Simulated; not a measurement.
# Tm4Si4Al2B, a composed functional: a self-consistent calculation at fixed positions

Program: an electronic-structure code (development build), plane waves with its own PAW datasets. The cell is a crystal's, with a point defect. It was generated, and needn't be a real material.

## Input

Lengths are in Å, energies in eV and positions fractional. Keys for the starting density, mixing and convergence are left out.

```yaml
crystal:
  lattice:
    - [-0.014685, 5.751948, 3.935852]
    - [4.288325, -2.89973, 1.986555]
    - [4.214161, 2.834266, -1.923448]
  atoms:
    - { symbol: Tm, position: [0.24731, 0.978009, 0.477152] }
    - { symbol: Tm, position: [0.743157, 0.458107, 0.967759] }
    - { symbol: Tm, position: [0.252993, 0.536703, 0.046492] }
    - { symbol: Tm, position: [0.75409, 0.034368, 0.539161] }
    - { symbol: Si, position: [0.378517, 0.091823, 0.905053] }
    - { symbol: Si, position: [0.907259, 0.607894, 0.397939] }
    - { symbol: Si, position: [0.094902, 0.39036, 0.609234] }
    - { symbol: Si, position: [0.611433, 0.896822, 0.110956] }
    - { symbol: Al, position: [0.996041, 0.005253, 0.017384] }
    - { symbol: Al, position: [0.492507, 0.488973, 0.506758] }
    - { symbol: B, position: [0.732479, 0.704435, 0.317873] }
kpoints:
  mp_grid: { grid: [3, 4, 4], shift: [0.0, 0.0, 0.5] }
magnetization:
  spin_polarized: false
scf:
  occupations: { method: fermi_dirac }
  lower_state_search: standard
hamiltonian:
  pseudopotentials: { kind: paw }
  xc: { exchange: r2scan, correlation: pbesol }
basis:
  ecutwfc: 500
```

## Result

- Free energy: -55541.3832 eV per cell, -5049.2167 eV per atom (its zero depends on the PAW datasets)
- Energy extrapolated to zero smearing: -55540.8153 eV per cell
- Valence electrons: 117
- k-points at the start of the run: 24
- Spin: not polarised

Electrons near each atom are the smooth valence density's integral over a sphere (radii in Å: Tm 1.40, Si 1.40, Al 1.40, B 1.15). The spheres may overlap, only waves up to 11 Å⁻¹ are summed, and the values aren't ionic charges.

| Atom | Electrons |
|---|---|
| Tm 1 | 20.97 |
| Tm 2 | 20.98 |
| Tm 3 | 20.96 |
| Tm 4 | 21.04 |
| Si 5 | 3.57 |
| Si 6 | 4.41 |
| Si 7 | 3.62 |
| Si 8 | 3.91 |
| Al 9 | 2.35 |
| Al 10 | 2.68 |
| B 11 | 3.95 |

Long-wave Fourier components of the smooth valence density, as its integral over the cell times exp(-iG·r), in electrons:

| h k l | d, Å | Re | Im |
|---|---|---|---|
| 1 0 0 | 6.492 | -0.13 | 2.32 |
| 0 1 0 | 5.199 | 0.16 | 0.08 |
| 0 0 1 | 5.094 | -1.36 | -2.16 |
| 1 -1 0 | 4.793 | -11.3 | -0.46 |
| 1 0 1 | 4.725 | -16.0 | 0.05 |
| 0 1 1 | 4.250 | -53.6 | 3.48 |
| 1 1 0 | 3.582 | 9.62 | -0.88 |
| 1 1 1 | 3.562 | 4.63 | 2.58 |
| 1 -1 -1 | 3.550 | -3.95 | 2.30 |
| 1 0 -1 | 3.542 | 6.88 | -0.39 |
| 1 -1 1 | 3.434 | -1.22 | -1.65 |
| 2 0 0 | 3.246 | -64.7 | -0.79 |
| 0 1 -1 | 3.232 | -64.1 | -3.42 |
| 2 -1 0 | 3.203 | -0.80 | 1.08 |

This state isn't known to be the ground state.
